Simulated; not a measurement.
# Cu2Ba2Te6Y2, PBE: a self-consistent calculation at fixed positions

Program: an electronic-structure code (development build), plane waves with its own PAW datasets. The cell is strained, with displaced atoms. It was generated, and needn't be a real material.

## Input

Lengths are in Å, energies in eV and positions fractional. Keys for the starting density, mixing and convergence are left out.

```yaml
crystal:
  lattice:
    - [4.493385, 0.000833, -0.003833]
    - [2.245301, -7.510001, -0.069418]
    - [0.009831, -0.103615, -11.377583]
  atoms:
    - { symbol: Cu, position: [0.489471, 0.092558, 0.725363] }
    - { symbol: Cu, position: [0.523716, 0.940065, 0.248043] }
    - { symbol: Ba, position: [0.720384, 0.549545, 0.739682] }
    - { symbol: Ba, position: [0.278642, 0.503388, 0.230389] }
    - { symbol: Te, position: [0.287909, 0.28555, 0.935112] }
    - { symbol: Te, position: [0.59516, 0.747021, 0.425022] }
    - { symbol: Te, position: [0.677582, 0.749172, 0.031857] }
    - { symbol: Te, position: [0.352751, 0.279247, 0.561043] }
    - { symbol: "Y", position: [0.042971, 0.012165, 0.965085] }
    - { symbol: "Y", position: [0.925851, 0.030958, 0.490554] }
    - { symbol: Te, position: [0.943566, 0.895137, 0.743912] }
    - { symbol: Te, position: [0.941747, 0.172586, 0.229609] }
kpoints:
  mp_grid: { grid: [4, 3, 2], shift: [0.5, 0.0, 0.0] }
magnetization:
  spin_polarized: false
scf:
  occupations: { method: fermi_dirac }
  lower_state_search: "off"
hamiltonian:
  pseudopotentials: { kind: paw }
  xc: pbe
basis:
  ecutwfc: 420
```

## Result

- Free energy: -74739.2461 eV per cell, -6228.2705 eV per atom (its zero depends on the PAW datasets)
- Energy extrapolated to zero smearing: -74739.2455 eV per cell
- Valence electrons: 176
- k-points at the start of the run: 12
- Spin: not polarised

Electrons near each atom are the smooth valence density's integral over a sphere (radii in Å: Cu 1.40, Ba 1.40, Te 1.40, Y 1.40). The spheres may overlap, only waves up to 11 Å⁻¹ are summed, and the values aren't ionic charges.

| Atom | Electrons |
|---|---|
| Cu 1 | 18.93 |
| Cu 2 | 18.37 |
| Ba 3 | 7.35 |
| Ba 4 | 7.33 |
| Te 5 | 14.24 |
| Te 6 | 14.22 |
| Te 7 | 14.19 |
| Te 8 | 14.32 |
| Y 9 | 8.92 |
| Y 10 | 8.79 |
| Te 11 | 14.51 |
| Te 12 | 14.20 |

Long-wave Fourier components of the smooth valence density, as its integral over the cell times exp(-iG·r), in electrons:

| h k l | d, Å | Re | Im |
|---|---|---|---|
| 0 0 1 | 11.376 | 0.30 | 3.34 |
| 0 1 0 | 7.510 | 46.9 | -6.53 |
| 0 1 1 | 6.320 | 10.5 | 4.45 |
| 0 1 -1 | 6.216 | -15.4 | -0.32 |
| 0 0 2 | 5.688 | -18.7 | -2.02 |
| 0 1 2 | 4.574 | -31.8 | 2.23 |
| 0 1 -2 | 4.495 | -13.8 | 4.77 |
| 1 0 0 | 4.305 | -24.2 | 7.51 |
| 1 1 0 | 4.304 | -37.3 | 4.92 |
| 1 1 1 | 4.035 | -33.3 | -8.95 |
| 1 0 -1 | 4.031 | 4.08 | -5.60 |
| 1 0 1 | 4.022 | 18.3 | 0.33 |
| 1 1 -1 | 4.017 | 25.0 | -1.97 |
| 0 0 3 | 3.792 | 8.35 | 7.05 |

This state isn't known to be the ground state.
